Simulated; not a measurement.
# Cs2S4Cu6, r2SCAN +U: a self-consistent calculation at fixed positions

Program: an electronic-structure code (development build), plane waves with its own PAW datasets. The cell is a known structure type with other elements put in, at an estimated volume. It was generated, and needn't be a real material.

## Input

Lengths are in Å, energies in eV and positions fractional. Keys for the starting density, mixing and convergence are left out.

```yaml
crystal:
  lattice:
    - [2.82312168, 4.88978645, 0.0]
    - [-5.64624336, 9.77957289, 0.0]
    - [0.0, 0.0, 5.85273401]
  atoms:
    - { symbol: Cs, position: [0.0, 0.0, 0.5] }
    - { symbol: Cs, position: [0.0, 0.5, 0.5] }
    - { symbol: S, position: [0.3333, 0.1667, 0.19] }
    - { symbol: S, position: [0.3333, 0.6667, 0.19] }
    - { symbol: S, position: [0.6667, 0.3333, 0.81] }
    - { symbol: S, position: [0.6667, 0.8333, 0.81] }
    - { symbol: Cu, position: [0.5, 0.0, 0.0] }
    - { symbol: Cu, position: [0.5, 0.5, 0.0] }
    - { symbol: Cu, position: [0.5, 0.25, 0.0] }
    - { symbol: Cu, position: [0.5, 0.75, 0.0] }
    - { symbol: Cu, position: [0.0, 0.25, 0.0] }
    - { symbol: Cu, position: [0.0, 0.75, 0.0] }
kpoints:
  mp_grid: { grid: [4, 2, 3], shift: [0.0, 0.0, 0.5] }
magnetization:
  spin_polarized: true
scf:
  occupations: { method: fermi_dirac, width: 0.0348 }
hamiltonian:
  pseudopotentials: { kind: paw }
  xc: r2scan
  hubbard:
    projectors: all-electron-ortho-atomic
    sites: [{ species: Cu, l: d, u_eff: 4.76 }]
basis:
  ecutwfc: 500
```

## Result

- Free energy: -54784.2767 eV per cell, -4565.3564 eV per atom (its zero depends on the PAW datasets)
- Energy extrapolated to zero smearing: -54784.2767 eV per cell
- Valence electrons: 156
- k-points at the start of the run: 14 (the crystal's symmetry wasn't imposed)
- Spin: collinear, with every site's spin moment under 0.01 μB

Electrons near each atom are the smooth valence density's integral over a sphere (radii in Å: Cs 1.40, S 1.32, Cu 1.40). The spheres may overlap, only waves up to 11 Å⁻¹ are summed, and the values aren't ionic charges.

| Atom | Electrons |
|---|---|
| Cs 1 | 6.64 |
| Cs 2 | 6.64 |
| S 3 | 6.20 |
| S 4 | 6.20 |
| S 5 | 6.20 |
| S 6 | 6.20 |
| Cu 7 | 19.29 |
| Cu 8 | 19.29 |
| Cu 9 | 19.29 |
| Cu 10 | 19.29 |
| Cu 11 | 19.29 |
| Cu 12 | 19.29 |

Long-wave Fourier components of the smooth valence density, as its integral over the cell times exp(-iG·r), in electrons:

| h k l | d, Å | Re | Im |
|---|---|---|---|
| 0 0 1 | 5.853 | 99.6 | 0.00 |
| 1 0 0 | 4.890 | -31.8 | 0.00 |
| 0 2 0 | 4.890 | -31.8 | 0.00 |
| 1 2 0 | 4.890 | -31.8 | 0.00 |
| 1 0 1 | 3.752 | -54.7 | 0.00 |
| 1 0 -1 | 3.752 | -31.3 | 0.00 |
| 0 2 1 | 3.752 | -54.7 | 0.00 |
| 0 2 -1 | 3.752 | -31.3 | 0.00 |
| 1 2 1 | 3.752 | -31.3 | 0.00 |
| 1 2 -1 | 3.752 | -54.7 | 0.00 |
| 0 0 2 | 2.926 | 84.9 | 0.00 |
| 1 -2 0 | 2.823 | -13.7 | 0.00 |
| 2 2 0 | 2.823 | -13.7 | 0.00 |
| 1 4 0 | 2.823 | -13.7 | 0.00 |

This state isn't known to be the ground state.
